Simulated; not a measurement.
# Tl3Al, a composed functional: a self-consistent calculation at fixed positions

Program: an electronic-structure code (development build), plane waves with its own PAW datasets. The cell is a known structure type with other elements put in, at an estimated volume. It was generated, and needn't be a real material.

## Input

Lengths are in Å, energies in eV and positions fractional. Keys for the starting density, mixing and convergence are left out.

```yaml
crystal:
  lattice:
    - [4.494597, 0.0, 0.0]
    - [0.0, 4.494597, 0.0]
    - [0.0, 0.0, 4.494597]
  atoms:
    - { symbol: Tl, position: [0.0, 0.5, 0.5] }
    - { symbol: Tl, position: [0.5, 0.0, 0.5] }
    - { symbol: Tl, position: [0.5, 0.5, 0.0] }
    - { symbol: Al, position: [0.0, 0.0, 0.0] }
kpoints:
  mp_grid: { grid: [2, 2, 2], shift: [0, 0, 0] }
magnetization:
  spin_polarized: false
scf:
  occupations: { method: fermi_dirac }
hamiltonian:
  pseudopotentials: { kind: paw }
  xc: { preset: r2scan0, exx: 0.366 }
basis:
  ecutwfc: 500
```

## Result

The hybrid ran on the mesh above. Its free energy and density were then corrected to a 4×4×4 mesh, by adding the change that an r2SCAN run showed between the two meshes.

- Free energy: -34902.6922 eV per cell, -8725.6730 eV per atom (its zero depends on the PAW datasets)
- Valence electrons: 42
- k-points at the start of the run: 4
- Spin: not polarised

Electrons near each atom are the smooth valence density's integral over a sphere (radii in Å: Tl 1.40, Al 1.40). The spheres may overlap, only waves up to 11 Å⁻¹ are summed, and the values aren't ionic charges.

| Atom | Electrons |
|---|---|
| Tl 1 | 11.40 |
| Tl 2 | 11.40 |
| Tl 3 | 11.40 |
| Al 4 | 1.77 |

Long-wave Fourier components of the smooth valence density, as its integral over the cell times exp(-iG·r), in electrons:

| h k l | d, Å | Re | Im |
|---|---|---|---|
| 0 0 1 | 4.495 | -8.17 | 0.00 |
| 0 1 0 | 4.495 | -8.17 | 0.00 |
| 1 0 0 | 4.495 | -8.17 | 0.00 |
| 0 1 1 | 3.178 | -6.84 | 0.00 |
| 0 1 -1 | 3.178 | -6.84 | 0.00 |
| 1 0 1 | 3.178 | -6.84 | 0.00 |
| 1 0 -1 | 3.178 | -6.84 | 0.00 |
| 1 1 0 | 3.178 | -6.84 | 0.00 |
| 1 -1 0 | 3.178 | -6.84 | 0.00 |
| 1 1 1 | 2.595 | 17.6 | 0.00 |
| 1 1 -1 | 2.595 | 17.6 | 0.00 |
| 1 -1 1 | 2.595 | 17.6 | 0.00 |
| 1 -1 -1 | 2.595 | 17.6 | 0.00 |
| 0 0 2 | 2.247 | 14.0 | 0.00 |

A later search on this cell and these settings reached a state 41 meV per atom lower, so the state above isn't the ground state.
